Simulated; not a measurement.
# Ca4Ga4Pt4, PBE: a self-consistent calculation at fixed positions

Program: an electronic-structure code (development build), plane waves with its own PAW datasets. The cell is strained, with displaced atoms. It was generated, and needn't be a real material.

## Input

Lengths are in Å, energies in eV and positions fractional. Keys for the starting density, mixing and convergence are left out.

```yaml
crystal:
  lattice:
    - [7.166107, -0.021107, -0.002694]
    - [-0.013013, 4.430464, 0.039937]
    - [-0.002848, 0.068486, 7.600435]
  atoms:
    - { symbol: Ca, position: [0.012194, 0.245824, 0.693726] }
    - { symbol: Ca, position: [0.479169, 0.765086, 0.205333] }
    - { symbol: Ca, position: [0.506576, 0.250501, 0.804866] }
    - { symbol: Ca, position: [0.979639, 0.759611, 0.322462] }
    - { symbol: Ga, position: [0.175777, 0.229219, 0.092447] }
    - { symbol: Ga, position: [0.320356, 0.745116, 0.574443] }
    - { symbol: Ga, position: [0.667378, 0.280524, 0.416901] }
    - { symbol: Ga, position: [0.819588, 0.751762, 0.90562] }
    - { symbol: Pt, position: [0.300017, 0.262672, 0.400968] }
    - { symbol: Pt, position: [0.190209, 0.753038, 0.897887] }
    - { symbol: Pt, position: [0.795409, 0.263616, 0.102102] }
    - { symbol: Pt, position: [0.717287, 0.768582, 0.589505] }
kpoints:
  mp_grid: { grid: [3, 4, 3], shift: [0.5, 0.0, 0.5] }
magnetization:
  spin_polarized: false
scf:
  occupations: { method: fermi_dirac }
  lower_state_search: "off"
hamiltonian:
  pseudopotentials: { kind: paw }
  xc: pbe
basis:
  ecutwfc: 420
```

## Result

- Free energy: -72502.1875 eV per cell, -6041.8490 eV per atom (its zero depends on the PAW datasets)
- Energy extrapolated to zero smearing: -72502.0648 eV per cell
- Valence electrons: 164
- k-points at the start of the run: 19
- Spin: not polarised

Electrons near each atom are the smooth valence density's integral over a sphere (radii in Å: Ca 1.40, Ga 1.40, Pt 1.40). The spheres may overlap, only waves up to 11 Å⁻¹ are summed, and the values aren't ionic charges.

| Atom | Electrons |
|---|---|
| Ca 1 | 8.56 |
| Ca 2 | 8.55 |
| Ca 3 | 8.52 |
| Ca 4 | 8.56 |
| Ga 5 | 12.14 |
| Ga 6 | 12.15 |
| Ga 7 | 12.21 |
| Ga 8 | 12.14 |
| Pt 9 | 17.11 |
| Pt 10 | 17.01 |
| Pt 11 | 17.00 |
| Pt 12 | 17.09 |

Long-wave Fourier components of the smooth valence density, as the integral over the cell of the density times exp(-iG·r), in electrons:

| h k l | d, Å | Re | Im |
|---|---|---|---|
| 0 0 1 | 7.599 | -3.61 | -1.11 |
| 1 0 0 | 7.166 | 1.61 | 0.33 |
| 1 0 -1 | 5.215 | 21.4 | -3.07 |
| 1 0 1 | 5.212 | 19.9 | 2.60 |
| 0 1 0 | 4.430 | 0.03 | 0.26 |
| 0 1 1 | 3.857 | -24.2 | -0.24 |
| 0 0 2 | 3.800 | 16.1 | 2.93 |
| 0 1 -1 | 3.797 | 27.9 | -3.41 |
| 1 -1 0 | 3.778 | 2.51 | -4.28 |
| 1 1 0 | 3.758 | 0.50 | 1.55 |
| 2 0 0 | 3.583 | -40.0 | 1.15 |
| 1 -1 -1 | 3.404 | -9.72 | -1.78 |
| 1 1 1 | 3.389 | 3.72 | -4.33 |
| 1 -1 1 | 3.362 | -10.0 | -1.71 |

This state isn't known to be the ground state.
